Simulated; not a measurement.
# BaTiO3, r2SCANh: a self-consistent calculation at fixed positions

Program: an electronic-structure code (development build), plane waves with its own PAW datasets. The cell matches entry 1559964 of the Crystallography Open Database, at 0.998 times its volume per atom.

## Input

Lengths are in Å, energies in eV and positions fractional. Keys for the starting density, mixing and convergence are left out.

```yaml
crystal:
  lattice:
    - [3.98763137, 0.0, 0.0]
    - [0.0, 3.98763137, 0.0]
    - [0.0, 0.0, 4.02015813]
  atoms:
    - { symbol: Ba, position: [0.0, 0.0, 0.0] }
    - { symbol: Ti, position: [0.5, 0.5, 0.522], spin: 1.0 }
    - { symbol: O, position: [0.5, 0.5, 0.979] }
    - { symbol: O, position: [0.5, 0.0, 0.488] }
    - { symbol: O, position: [0.0, 0.5, 0.488] }
kpoints:
  mp_grid: { grid: [3, 3, 3], shift: [0, 0, 0] }
magnetization:
  spin_polarized: true
scf:
  occupations: { method: fermi_dirac }
hamiltonian:
  pseudopotentials: { kind: paw }
  xc: r2scanh
basis:
  ecutwfc: 500
```

## Result

The hybrid ran on the mesh above. Its free energy and density were then corrected to a 5×5×5 mesh, by adding the change that an r2SCAN run showed between the two meshes.

- Free energy: -10182.8207 eV per cell, -2036.5641 eV per atom (its zero depends on the PAW datasets)
- Valence electrons: 40
- k-points at the start of the run: 6
- Spin: collinear, with every site's spin moment under 0.01 μB

Electrons near each atom are the smooth valence density's integral over a sphere (radii in Å: Ba 1.40, Ti 1.40, O 0.95). The spheres may overlap, only waves up to 11 Å⁻¹ are summed, and the values aren't ionic charges.

| Atom | Electrons |
|---|---|
| Ba 1 | 7.43 |
| Ti 2 | 11.76 |
| O 3 | 5.77 |
| O 4 | 5.76 |
| O 5 | 5.76 |

Long-wave Fourier components of the smooth valence density, as its integral over the cell times exp(-iG·r), in electrons:

| h k l | d, Å | Re | Im |
|---|---|---|---|
| 0 0 1 | 4.020 | -8.47 | 1.11 |
| 0 1 0 | 3.988 | -8.50 | 0.00 |
| 1 0 0 | 3.988 | -8.50 | 0.00 |
| 0 1 1 | 2.831 | 5.42 | -1.55 |
| 0 1 -1 | 2.831 | 5.42 | 1.55 |
| 1 0 1 | 2.831 | 5.42 | -1.55 |
| 1 0 -1 | 2.831 | 5.42 | 1.55 |
| 1 1 0 | 2.820 | 5.40 | 0.00 |
| 1 -1 0 | 2.820 | 5.40 | 0.00 |
| 1 1 1 | 2.308 | 7.14 | 1.84 |
| 1 1 -1 | 2.308 | 7.14 | -1.84 |
| 1 -1 1 | 2.308 | 7.14 | 1.84 |
| 1 -1 -1 | 2.308 | 7.14 | -1.84 |
| 0 0 2 | 2.010 | 14.6 | 0.47 |

This state isn't known to be the ground state. A hybrid can settle in a wrong state on a partly filled d or f shell, so these values are doubtful.
